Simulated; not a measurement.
# Mo2Ta2N2, PBE: a self-consistent calculation at fixed positions

Program: an electronic-structure code (development build), plane waves with its own PAW datasets. The cell is strained, with displaced atoms. It was generated, and needn't be a real material.

## Input

Lengths are in Å, energies in eV and positions fractional. Keys for the starting density, mixing and convergence are left out.

```yaml
crystal:
  lattice:
    - [3.112406, 0.004976, 0.024943]
    - [0.004976, 3.074971, -0.019847]
    - [0.063147, -0.050246, 7.806587]
  atoms:
    - { symbol: Mo, position: [0.035871, 0.476997, 0.900199] }
    - { symbol: Mo, position: [0.49793, 0.984003, 0.114363] }
    - { symbol: Ta, position: [0.017862, 0.499479, 0.332198] }
    - { symbol: Ta, position: [0.504732, 0.975929, 0.669027] }
    - { symbol: "N", position: [0.997785, 0.526438, 0.613577] }
    - { symbol: "N", position: [0.502704, 0.008511, 0.377903] }
kpoints:
  mp_grid: { grid: [6, 6, 3], shift: [0.5, 0.0, 0.0] }
magnetization:
  spin_polarized: false
scf:
  occupations: { method: fermi_dirac }
  lower_state_search: "off"
hamiltonian:
  pseudopotentials: { kind: paw }
  xc: pbe
basis:
  ecutwfc: 420
```

## Result

- Free energy: -30548.5753 eV per cell, -5091.4292 eV per atom (its zero depends on the PAW datasets)
- Energy extrapolated to zero smearing: -30548.5429 eV per cell
- Valence electrons: 64
- k-points at the start of the run: 54
- Spin: not polarised

Electrons near each atom are the smooth valence density's integral over a sphere (radii in Å: Mo 1.40, Ta 1.40, N 1.02). The spheres may overlap, only waves up to 11 Å⁻¹ are summed, and the values aren't ionic charges.

| Atom | Electrons |
|---|---|
| Mo 1 | 12.88 |
| Mo 2 | 13.07 |
| Ta 3 | 11.60 |
| Ta 4 | 11.51 |
| N 5 | 5.07 |
| N 6 | 5.12 |

Long-wave Fourier components of the smooth valence density, as its integral over the cell times exp(-iG·r), in electrons:

| h k l | d, Å | Re | Im |
|---|---|---|---|
| 0 0 1 | 7.805 | 1.64 | -1.06 |
| 0 0 2 | 3.903 | -3.77 | -0.30 |
| 1 0 0 | 3.112 | -0.24 | -2.40 |
| 0 1 0 | 3.075 | 0.00 | 1.06 |
| 1 0 1 | 2.907 | 0.24 | 1.33 |
| 1 0 -1 | 2.875 | -0.03 | -3.83 |
| 0 1 -1 | 2.873 | 0.03 | 1.58 |
| 0 1 1 | 2.848 | -0.42 | -3.65 |
| 0 0 3 | 2.602 | 8.58 | 0.95 |
| 1 0 2 | 2.453 | 3.23 | 14.2 |
| 0 1 -2 | 2.430 | -4.07 | 13.8 |
| 1 0 -2 | 2.414 | -0.39 | -14.2 |
| 0 1 2 | 2.400 | 1.29 | -14.5 |
| 1 1 0 | 2.191 | -23.0 | 0.32 |

This state isn't known to be the ground state.
